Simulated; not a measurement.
# GdB2Co3, PBE: a self-consistent calculation at fixed positions

Program: an electronic-structure code (development build), plane waves with its own PAW datasets. The cell matches entry 1511013 of the Crystallography Open Database, at 1.010 times its volume per atom.

## Input

Lengths are in Å, energies in eV and positions fractional. Keys for the starting density, mixing and convergence are left out.

```yaml
crystal:
  lattice:
    - [5.09111174, 0.0, 0.0]
    - [-2.54555587, 4.4090292, 0.0]
    - [0.0, 0.0, 3.04924884]
  atoms:
    - { symbol: Gd, position: [0.0, 0.0, 0.0], spin: 7.0 }
    - { symbol: B, position: [0.3333, 0.6667, 0.0] }
    - { symbol: B, position: [0.6666, 0.3333, 0.0] }
    - { symbol: Co, position: [0.5, 0.0, 0.5], spin: -3.0 }
    - { symbol: Co, position: [0.5, 0.5, 0.5], spin: 3.0 }
    - { symbol: Co, position: [0.0, 0.5, 0.5], spin: -3.0 }
kpoints:
  mp_grid: { grid: [4, 4, 6], shift: [0.0, 0.0, 0.0] }
magnetization:
  spin_polarized: true
scf:
  occupations: { method: cold, width: 0.0316 }
hamiltonian:
  pseudopotentials: { kind: paw }
  xc: pbe
basis:
  ecutwfc: 420
```

## Result

- Free energy: -25025.2862 eV per cell, -4170.8810 eV per atom (its zero depends on the PAW datasets)
- Energy extrapolated to zero smearing: -25025.2864 eV per cell
- Valence electrons: 75
- k-points at the start of the run: 40
- Spin: collinear
- Total spin moment of the cell: about 6.8 μB

Electrons near each atom are the smooth valence density's integral over a sphere (radii in Å: Gd 1.40, B 1.15, Co 1.39). The spheres may overlap, only waves up to 11 Å⁻¹ are summed, and the values aren't ionic charges. The spin moments are the program's own, from other spheres that don't overlap.

| Atom | Electrons | Spin moment, μB |
|---|---|---|
| Gd 1 | 15.84 | 6.95 |
| B 2 | 2.88 | -0.01 |
| B 3 | 2.88 | -0.01 |
| Co 4 | 17.22 | -0.08 |
| Co 5 | 17.22 | -0.08 |
| Co 6 | 17.22 | -0.08 |

Long-wave Fourier components of the smooth valence density, as its integral over the cell times exp(-iG·r), in electrons:

| h k l | d, Å | Re | Im |
|---|---|---|---|
| 1 0 0 | 4.409 | -3.20 | 0.00 |
| 1 -1 0 | 4.409 | -3.20 | 0.00 |
| 0 1 0 | 4.409 | -3.20 | 0.00 |
| 0 0 1 | 3.049 | -24.8 | 0.00 |
| 2 -1 0 | 2.546 | -0.72 | 0.00 |
| 1 1 0 | 2.546 | -0.72 | 0.00 |
| 1 -2 0 | 2.546 | -0.72 | 0.00 |
| 1 0 1 | 2.508 | 19.1 | 0.00 |
| 1 0 -1 | 2.508 | 19.1 | 0.00 |
| 1 -1 1 | 2.508 | 19.1 | 0.00 |
| 1 -1 -1 | 2.508 | 19.1 | 0.00 |
| 0 1 1 | 2.508 | 19.1 | 0.00 |
| 0 1 -1 | 2.508 | 19.1 | 0.00 |
| 2 0 0 | 2.204 | 37.7 | 0.00 |

This state isn't known to be the ground state.
